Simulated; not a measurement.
# Sb4S4Ni4, r2SCAN with spin-orbit coupling: a self-consistent calculation at fixed positions

Program: an electronic-structure code (development build), plane waves with its own PAW datasets. The cell is strained, with displaced atoms. It was generated, and needn't be a real material.

## Input

Lengths are in Å, energies in eV and positions fractional. Keys for the starting density, mixing and convergence are left out.

```yaml
crystal:
  lattice:
    - [5.949037, 0.059437, -0.154587]
    - [0.059437, 5.685253, -0.132379]
    - [-0.154587, -0.132379, 5.815376]
  atoms:
    - { symbol: Sb, position: [0.377614, 0.429982, 0.428009] }
    - { symbol: Sb, position: [0.137549, 0.591913, 0.890886] }
    - { symbol: Sb, position: [0.880463, 0.11422, 0.565438] }
    - { symbol: Sb, position: [0.634603, 0.904435, 0.130122] }
    - { symbol: S, position: [0.643549, 0.64072, 0.59931] }
    - { symbol: S, position: [0.868714, 0.412194, 0.114981] }
    - { symbol: S, position: [0.096178, 0.9021, 0.404685] }
    - { symbol: S, position: [0.38579, 0.128498, 0.917362] }
    - { symbol: Ni, position: [0.012654, 0.993326, 0.034747] }
    - { symbol: Ni, position: [0.506612, 0.008512, 0.470792] }
    - { symbol: Ni, position: [0.494026, 0.504246, 0.951099] }
    - { symbol: Ni, position: [0.981429, 0.504466, 0.527059] }
kpoints:
  mp_grid: { grid: [3, 3, 3], shift: [0.5, 0.0, 0.5] }
magnetization:
  noncollinear: true
  spin_orbit: true
scf:
  occupations: { method: methfessel_paxton, width: 0.0958 }
hamiltonian:
  pseudopotentials: { kind: paw_fr }
  xc: r2scan
basis:
  ecutwfc: 500
```

## Result

- Free energy: -52947.9149 eV per cell, -4412.3262 eV per atom (its zero depends on the PAW datasets)
- Energy extrapolated to zero smearing: -52947.9151 eV per cell
- Valence electrons: 156
- k-points at the start of the run: 14
- Spin: spinor wavefunctions, with every site's spin moment under 0.01 μB

Electrons near each atom are the smooth valence density's integral over a sphere (radii in Å: Sb 1.40, S 1.32, Ni 1.38). The spheres may overlap, only waves up to 11 Å⁻¹ are summed, and the values aren't ionic charges.

| Atom | Electrons |
|---|---|
| Sb 1 | 13.39 |
| Sb 2 | 13.53 |
| Sb 3 | 13.78 |
| Sb 4 | 13.52 |
| S 5 | 5.76 |
| S 6 | 5.46 |
| S 7 | 5.96 |
| S 8 | 5.56 |
| Ni 9 | 17.85 |
| Ni 10 | 18.15 |
| Ni 11 | 18.15 |
| Ni 12 | 18.30 |

Long-wave Fourier components of the smooth valence density, as its integral over the cell times exp(-iG·r), in electrons:

| h k l | d, Å | Re | Im |
|---|---|---|---|
| 1 0 0 | 5.942 | 0.46 | 1.80 |
| 0 0 1 | 5.805 | -5.19 | -1.16 |
| 0 1 0 | 5.680 | -1.93 | 1.53 |
| 1 0 -1 | 4.264 | -5.51 | -13.5 |
| 0 1 -1 | 4.155 | -0.88 | 31.0 |
| 1 1 0 | 4.145 | 1.32 | 16.8 |
| 1 -1 0 | 4.068 | 0.86 | 16.5 |
| 1 0 1 | 4.049 | 4.11 | 1.89 |
| 0 1 1 | 3.971 | 0.98 | -4.73 |
| 1 1 -1 | 3.489 | 32.1 | -6.12 |
| 1 -1 -1 | 3.336 | 31.1 | 1.68 |
| 1 -1 1 | 3.327 | 34.6 | -6.48 |
| 1 1 1 | 3.268 | 30.9 | 7.10 |
| 2 0 0 | 2.971 | 52.8 | 1.27 |

This state isn't known to be the ground state.
